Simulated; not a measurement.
# Nb4Ir4Ge4, r2SCAN: a self-consistent calculation at fixed positions

Program: an electronic-structure code (development build), plane waves with its own PAW datasets. The cell matches entry 7222612 of the Crystallography Open Database, at 0.966 times its volume per atom.

## Input

Lengths are in Å, energies in eV and positions fractional. Keys for the starting density, mixing and convergence are left out.

```yaml
crystal:
  lattice:
    - [6.38148963, 0.0, 0.0]
    - [0.0, 3.84789549, 0.0]
    - [0.0, 0.0, 7.32692846]
  atoms:
    - { symbol: Nb, position: [0.9746, 0.25, 0.6787] }
    - { symbol: Nb, position: [0.5254, 0.75, 0.1787] }
    - { symbol: Nb, position: [0.4746, 0.25, 0.8213] }
    - { symbol: Nb, position: [0.0254, 0.75, 0.3213] }
    - { symbol: Ir, position: [0.355, 0.25, 0.4382] }
    - { symbol: Ir, position: [0.145, 0.75, 0.9382] }
    - { symbol: Ir, position: [0.855, 0.25, 0.0618] }
    - { symbol: Ir, position: [0.645, 0.75, 0.5618] }
    - { symbol: Ge, position: [0.7389, 0.25, 0.3753] }
    - { symbol: Ge, position: [0.7611, 0.75, 0.8753] }
    - { symbol: Ge, position: [0.2389, 0.25, 0.1247] }
    - { symbol: Ge, position: [0.2611, 0.75, 0.6247] }
kpoints:
  mp_grid: { grid: [3, 5, 3], shift: [0.5, 0.0, 0.0] }
magnetization:
  spin_polarized: false
scf:
  occupations: { method: fermi_dirac }
  lower_state_search: "off"
hamiltonian:
  pseudopotentials: { kind: paw }
  xc: r2scan
basis:
  ecutwfc: 500
```

## Result

- Free energy: -83267.9690 eV per cell, -6938.9974 eV per atom (its zero depends on the PAW datasets)
- Energy extrapolated to zero smearing: -83267.9141 eV per cell
- Valence electrons: 176
- k-points at the start of the run: 12
- Spin: not polarised

Electrons near each atom are the smooth valence density's integral over a sphere (radii in Å: Nb 1.40, Ir 1.40, Ge 1.40). The spheres may overlap, only waves up to 11 Å⁻¹ are summed, and the values aren't ionic charges.

| Atom | Electrons |
|---|---|
| Nb 1 | 11.34 |
| Nb 2 | 11.34 |
| Nb 3 | 11.34 |
| Nb 4 | 11.34 |
| Ir 5 | 16.38 |
| Ir 6 | 16.38 |
| Ir 7 | 16.38 |
| Ir 8 | 16.38 |
| Ge 9 | 13.86 |
| Ge 10 | 13.86 |
| Ge 11 | 13.86 |
| Ge 12 | 13.86 |

Long-wave Fourier components of the smooth valence density, as its integral over the cell times exp(-iG·r), in electrons:

| h k l | d, Å | Re | Im |
|---|---|---|---|
| 1 0 1 | 4.812 | 16.5 | 0.00 |
| 1 0 -1 | 4.812 | 16.5 | 0.00 |
| 0 0 2 | 3.663 | 13.4 | 0.00 |
| 0 1 1 | 3.407 | -18.5 | 0.00 |
| 0 1 -1 | 3.407 | 18.5 | 0.00 |
| 2 0 0 | 3.191 | -23.0 | 0.00 |
| 1 0 2 | 3.177 | -12.9 | 0.00 |
| 1 0 -2 | 3.177 | 12.9 | 0.00 |
| 1 1 1 | 3.005 | 0.03 | 0.00 |
| 1 1 -1 | 3.005 | 0.03 | 0.00 |
| 1 -1 1 | 3.005 | -0.03 | 0.00 |
| 1 -1 -1 | 3.005 | -0.03 | 0.00 |
| 2 0 1 | 2.925 | 3.18 | 0.00 |
| 2 0 -1 | 2.925 | -3.18 | 0.00 |

This state isn't known to be the ground state.
